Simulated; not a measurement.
# Cl7BrSbI3, LDA: a self-consistent calculation at fixed positions

Program: an electronic-structure code (development build), plane waves with its own PAW datasets. The cell is a crystal's, with a point defect. It was generated, and needn't be a real material.

## Input

Lengths are in Å, energies in eV and positions fractional. Keys for the starting density, mixing and convergence are left out.

```yaml
crystal:
  lattice:
    - [6.906969, 0.030472, 0.014327]
    - [1.044929, 6.98544, 0.006316]
    - [0.963311, 0.088265, 7.704745]
  atoms:
    - { symbol: Cl, position: [0.50977, 0.234353, 0.918895] }
    - { symbol: Cl, position: [0.518536, 0.75925, 0.086096] }
    - { symbol: Cl, position: [0.84847, 0.219238, 0.47454] }
    - { symbol: Cl, position: [0.179086, 0.755093, 0.497434] }
    - { symbol: Cl, position: [0.754712, 0.733972, 0.409367] }
    - { symbol: Br, position: [0.282063, 0.2933, 0.584897] }
    - { symbol: Sb, position: [0.986898, 0.513568, 0.520216] }
    - { symbol: I, position: [0.001766, 0.012861, 0.984927] }
    - { symbol: I, position: [0.645349, 0.252785, 0.212237] }
    - { symbol: I, position: [0.362807, 0.78916, 0.817572] }
    - { symbol: Cl, position: [0.121596, 0.514103, 0.191764] }
    - { symbol: Cl, position: [0.867592, 0.537549, 0.815832] }
kpoints:
  mp_grid: { grid: [3, 3, 3], shift: [0.0, 0.5, 0.5] }
magnetization:
  spin_polarized: false
scf:
  occupations: { method: fermi_dirac }
  lower_state_search: "off"
hamiltonian:
  pseudopotentials: { kind: paw }
  xc: lda
basis:
  ecutwfc: 420
```

## Result

- Free energy: -38408.5671 eV per cell, -3200.7139 eV per atom (its zero depends on the PAW datasets)
- Energy extrapolated to zero smearing: -38408.5581 eV per cell
- Valence electrons: 122
- k-points at the start of the run: 14
- Spin: not polarised

Electrons near each atom are the smooth valence density's integral over a sphere (radii in Å: Cl 1.28, Br 1.40, Sb 1.40, I 1.40). The spheres may overlap, only waves up to 11 Å⁻¹ are summed, and the values aren't ionic charges.

| Atom | Electrons |
|---|---|
| Cl 1 | 6.06 |
| Cl 2 | 6.07 |
| Cl 3 | 6.15 |
| Cl 4 | 6.21 |
| Cl 5 | 6.20 |
| Br 6 | 6.07 |
| Sb 7 | 13.32 |
| I 8 | 14.93 |
| I 9 | 14.88 |
| I 10 | 14.88 |
| Cl 11 | 6.11 |
| Cl 12 | 6.16 |

Long-wave Fourier components of the smooth valence density, as its integral over the cell times exp(-iG·r), in electrons:

| h k l | d, Å | Re | Im |
|---|---|---|---|
| 0 0 1 | 7.703 | 4.86 | 0.47 |
| 0 1 0 | 6.980 | -6.60 | 1.90 |
| 1 0 0 | 6.775 | 10.8 | 2.45 |
| 1 0 1 | 5.429 | 3.94 | -0.03 |
| 1 1 0 | 5.272 | 11.4 | -1.02 |
| 0 1 1 | 5.202 | 7.99 | 3.06 |
| 0 1 -1 | 5.143 | 39.8 | -2.75 |
| 1 0 -1 | 4.803 | -32.7 | -2.88 |
| 1 1 1 | 4.579 | 41.5 | -8.94 |
| 1 -1 0 | 4.534 | -25.0 | -3.47 |
| 1 1 -1 | 4.153 | 7.25 | -0.84 |
| 1 -1 1 | 4.042 | 11.9 | 1.75 |
| 0 0 2 | 3.851 | 13.9 | 5.51 |
| 1 -1 -1 | 3.785 | 13.9 | 1.22 |

This state isn't known to be the ground state.
